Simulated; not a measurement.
# Gd6Mn6Si6, PBE: a self-consistent calculation at fixed positions

Program: an electronic-structure code (development build), plane waves with its own PAW datasets. The cell is a slab in vacuum. It was generated, and needn't be a real material.

## Input

Lengths are in Å, energies in eV and positions fractional. Keys for the starting density, mixing and convergence are left out.

```yaml
crystal:
  lattice:
    - [4.12374, 0.0, 0.0]
    - [0.280716, 7.28874, 0.0]
    - [0.0, 0.0, 24.662155]
  atoms:
    - { symbol: Gd, position: [0.266168, 0.658998, 0.040771] }
    - { symbol: Gd, position: [0.274842, 0.631111, 0.200666] }
    - { symbol: Gd, position: [0.277834, 0.624048, 0.364993] }
    - { symbol: Gd, position: [0.759581, 0.341351, 0.120271] }
    - { symbol: Gd, position: [0.767754, 0.333502, 0.283786] }
    - { symbol: Gd, position: [0.741405, 0.324463, 0.444579] }
    - { symbol: Mn, position: [0.255549, 0.982538, 0.116156] }
    - { symbol: Mn, position: [0.282463, 0.972797, 0.284558] }
    - { symbol: Mn, position: [0.268643, 0.972826, 0.446687] }
    - { symbol: Mn, position: [0.763614, 0.007838, 0.043993] }
    - { symbol: Mn, position: [0.76061, 0.990176, 0.203127] }
    - { symbol: Mn, position: [0.779521, 0.974887, 0.362476] }
    - { symbol: Si, position: [0.249334, 0.225754, 0.040735] }
    - { symbol: Si, position: [0.265241, 0.207758, 0.2046] }
    - { symbol: Si, position: [0.285769, 0.201777, 0.370402] }
    - { symbol: Si, position: [0.763892, 0.777481, 0.125463] }
    - { symbol: Si, position: [0.770427, 0.746007, 0.288418] }
    - { symbol: Si, position: [0.77574, 0.748254, 0.448897] }
kpoints:
  mp_grid: { grid: [5, 3, 1], shift: [0.0, 0.5, 0.0] }
magnetization:
  spin_polarized: false
scf:
  occupations: { method: fermi_dirac }
  lower_state_search: "off"
hamiltonian:
  pseudopotentials: { kind: paw }
  xc: pbe
basis:
  ecutwfc: 420
```

## Result

- Free energy: -83157.4298 eV per cell, -4619.8572 eV per atom (its zero depends on the PAW datasets)
- Energy extrapolated to zero smearing: -83154.5501 eV per cell
- Valence electrons: 222
- k-points at the start of the run: 8
- Spin: not polarised

Electrons near each atom are the smooth valence density's integral over a sphere (radii in Å: Gd 1.40, Mn 1.40, Si 1.40). The spheres may overlap, only waves up to 11 Å⁻¹ are summed, and the values aren't ionic charges.

| Atom | Electrons |
|---|---|
| Gd 1 | 15.82 |
| Gd 2 | 15.86 |
| Gd 3 | 15.88 |
| Gd 4 | 15.87 |
| Gd 5 | 15.87 |
| Gd 6 | 15.85 |
| Mn 7 | 14.41 |
| Mn 8 | 14.31 |
| Mn 9 | 14.17 |
| Mn 10 | 14.24 |
| Mn 11 | 14.35 |
| Mn 12 | 14.35 |
| Si 13 | 3.18 |
| Si 14 | 3.34 |
| Si 15 | 3.39 |
| Si 16 | 3.44 |
| Si 17 | 3.39 |
| Si 18 | 3.11 |

Long-wave Fourier components of the smooth valence density, as its integral over the cell times exp(-iG·r), in electrons:

| h k l | d, Å | Re | Im |
|---|---|---|---|
| 0 0 1 | 24.662 | 6.47 | -145 |
| 0 0 2 | 12.331 | -5.37 | -0.97 |
| 0 0 3 | 8.221 | 7.09 | -50.7 |
| 0 1 0 | 7.289 | 31.1 | 3.76 |
| 0 1 1 | 6.990 | 3.62 | -10.9 |
| 0 1 -1 | 6.990 | -0.80 | 27.8 |
| 0 1 2 | 6.275 | 2.11 | -1.63 |
| 0 1 -2 | 6.275 | 1.35 | 0.78 |
| 0 0 4 | 6.165 | -8.29 | -4.41 |
| 0 1 3 | 5.454 | -0.12 | 3.17 |
| 0 1 -3 | 5.454 | 1.85 | 20.7 |
| 0 0 5 | 4.932 | 2.88 | -30.9 |
| 0 1 4 | 4.707 | 4.43 | -3.74 |
| 0 1 -4 | 4.707 | -2.46 | 3.30 |

This state isn't known to be the ground state.
